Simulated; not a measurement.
# NbCrF6, r2SCAN +U: a self-consistent calculation at fixed positions

Program: an electronic-structure code (development build), plane waves with its own PAW datasets. The cell is strained, with displaced atoms. It was generated, and needn't be a real material.

## Input

Lengths are in Å, energies in eV and positions fractional. Keys for the starting density, mixing and convergence are left out.

```yaml
crystal:
  lattice:
    - [-0.033291, 5.61234, -0.058542]
    - [5.403243, -0.033291, 0.099248]
    - [2.609262, 2.834185, -4.316207]
  atoms:
    - { symbol: Nb, position: [0.976508, 0.985264, 0.018098] }
    - { symbol: Cr, position: [0.487624, 0.505097, 0.00711] }
    - { symbol: F, position: [0.226234, 0.214501, 0.00506] }
    - { symbol: F, position: [0.240766, 0.7288, 0.005819] }
    - { symbol: F, position: [0.728252, 0.738427, 0.031518] }
    - { symbol: F, position: [0.742681, 0.240582, 0.018241] }
    - { symbol: F, position: [0.210483, 0.212044, 0.566339] }
    - { symbol: F, position: [0.804496, 0.791545, 0.405359] }
kpoints:
  mp_grid: { grid: [4, 4, 4], shift: [0.0, 0.0, 0.0] }
magnetization:
  spin_polarized: false
scf:
  occupations: { method: tetrahedron }
  lower_state_search: "off"
hamiltonian:
  pseudopotentials: { kind: paw }
  xc: r2scan
  hubbard: { projectors: atomic, sites: [{ species: Cr, l: d, u_eff: 1.72 }] }
basis:
  ecutwfc: 500
```

## Result

- Free energy: -12805.5308 eV per cell, -1600.6914 eV per atom (its zero depends on the PAW datasets)
- Valence electrons: 69
- k-points at the start of the run: 36
- Spin: not polarised

Electrons near each atom are the smooth valence density's integral over a sphere (radii in Å: Nb 1.40, Cr 1.40, F 0.96). The spheres may overlap, only waves up to 11 Å⁻¹ are summed, and the values aren't ionic charges.

| Atom | Electrons |
|---|---|
| Nb 1 | 13.09 |
| Cr 2 | 13.52 |
| F 3 | 6.85 |
| F 4 | 6.82 |
| F 5 | 6.85 |
| F 6 | 6.81 |
| F 7 | 6.76 |
| F 8 | 6.92 |

Eigenvalues of the Hubbard occupation matrices (for one spin):

- Cr 2 3d: 0.12 0.25 0.35 0.95 0.96

Long-wave Fourier components of the smooth valence density, as its integral over the cell times exp(-iG·r), in electrons:

| h k l | d, Å | Re | Im |
|---|---|---|---|
| 1 0 1 | 4.755 | 2.22 | 0.15 |
| 1 0 0 | 4.667 | 1.61 | 0.19 |
| 0 1 0 | 4.659 | 1.39 | 1.19 |
| 0 1 1 | 4.512 | 2.02 | 1.07 |
| 0 0 1 | 4.334 | 33.9 | -4.83 |
| 1 -1 0 | 3.914 | 31.1 | 1.68 |
| 1 1 1 | 3.869 | 31.3 | 0.19 |
| 1 -1 1 | 2.964 | 6.07 | -0.27 |
| 1 1 0 | 2.903 | 6.58 | 0.97 |
| 1 1 2 | 2.870 | 6.26 | -2.14 |
| 1 -1 -1 | 2.848 | 6.00 | 4.44 |
| 2 0 1 | 2.806 | 4.61 | -0.03 |
| 0 2 1 | 2.700 | 4.84 | -2.88 |
| 1 0 2 | 2.590 | -6.81 | -1.52 |

This state isn't known to be the ground state.
